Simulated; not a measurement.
# ZnSe, PBE: a self-consistent calculation at fixed positions

Program: an electronic-structure code (development build), plane waves with its own PAW datasets. The cell is a known structure type with other elements put in, at an estimated volume. It was generated, and needn't be a real material.

## Input

Lengths are in Å, energies in eV and positions fractional. Keys for the starting density, mixing and convergence are left out.

```yaml
crystal:
  lattice:
    - [3.581705, 0.0, 0.0]
    - [0.0, 3.581705, 0.0]
    - [0.0, 0.0, 3.581705]
  atoms:
    - { symbol: Zn, position: [0.5, 0.5, 0.5] }
    - { symbol: Se, position: [0.0, 0.0, 0.0] }
kpoints:
  mp_grid: { grid: [5, 5, 5], shift: [0.5, 0.5, 0.5] }
magnetization:
  spin_polarized: false
scf:
  occupations: { method: fermi_dirac }
  lower_state_search: "off"
hamiltonian:
  pseudopotentials: { kind: paw }
  xc: pbe
basis:
  ecutwfc: 420
```

## Result

- Free energy: -8787.5779 eV per cell, -4393.7889 eV per atom (its zero depends on the PAW datasets)
- Energy extrapolated to zero smearing: -8787.5393 eV per cell
- Valence electrons: 28
- k-points at the start of the run: 10
- Spin: not polarised

Electrons near each atom are the smooth valence density's integral over a sphere (radii in Å: Zn 1.40, Se 1.40). The spheres may overlap, only waves up to 11 Å⁻¹ are summed, and the values aren't ionic charges.

| Atom | Electrons |
|---|---|
| Zn 1 | 10.74 |
| Se 2 | 14.80 |

Long-wave Fourier components of the smooth valence density, as its integral over the cell times exp(-iG·r), in electrons:

| h k l | d, Å | Re | Im |
|---|---|---|---|
| 0 0 1 | 3.582 | 2.93 | 0.00 |
| 0 1 0 | 3.582 | 2.93 | 0.00 |
| 1 0 0 | 3.582 | 2.93 | 0.00 |
| 0 1 1 | 2.533 | 17.2 | 0.00 |
| 0 1 -1 | 2.533 | 17.2 | 0.00 |
| 1 0 1 | 2.533 | 17.2 | 0.00 |
| 1 0 -1 | 2.533 | 17.2 | 0.00 |
| 1 1 0 | 2.533 | 17.2 | 0.00 |
| 1 -1 0 | 2.533 | 17.2 | 0.00 |
| 1 1 1 | 2.068 | 1.40 | 0.00 |
| 1 1 -1 | 2.068 | 1.40 | 0.00 |
| 1 -1 1 | 2.068 | 1.40 | 0.00 |
| 1 -1 -1 | 2.068 | 1.40 | 0.00 |
| 0 0 2 | 1.791 | 12.8 | 0.00 |

This state isn't known to be the ground state.
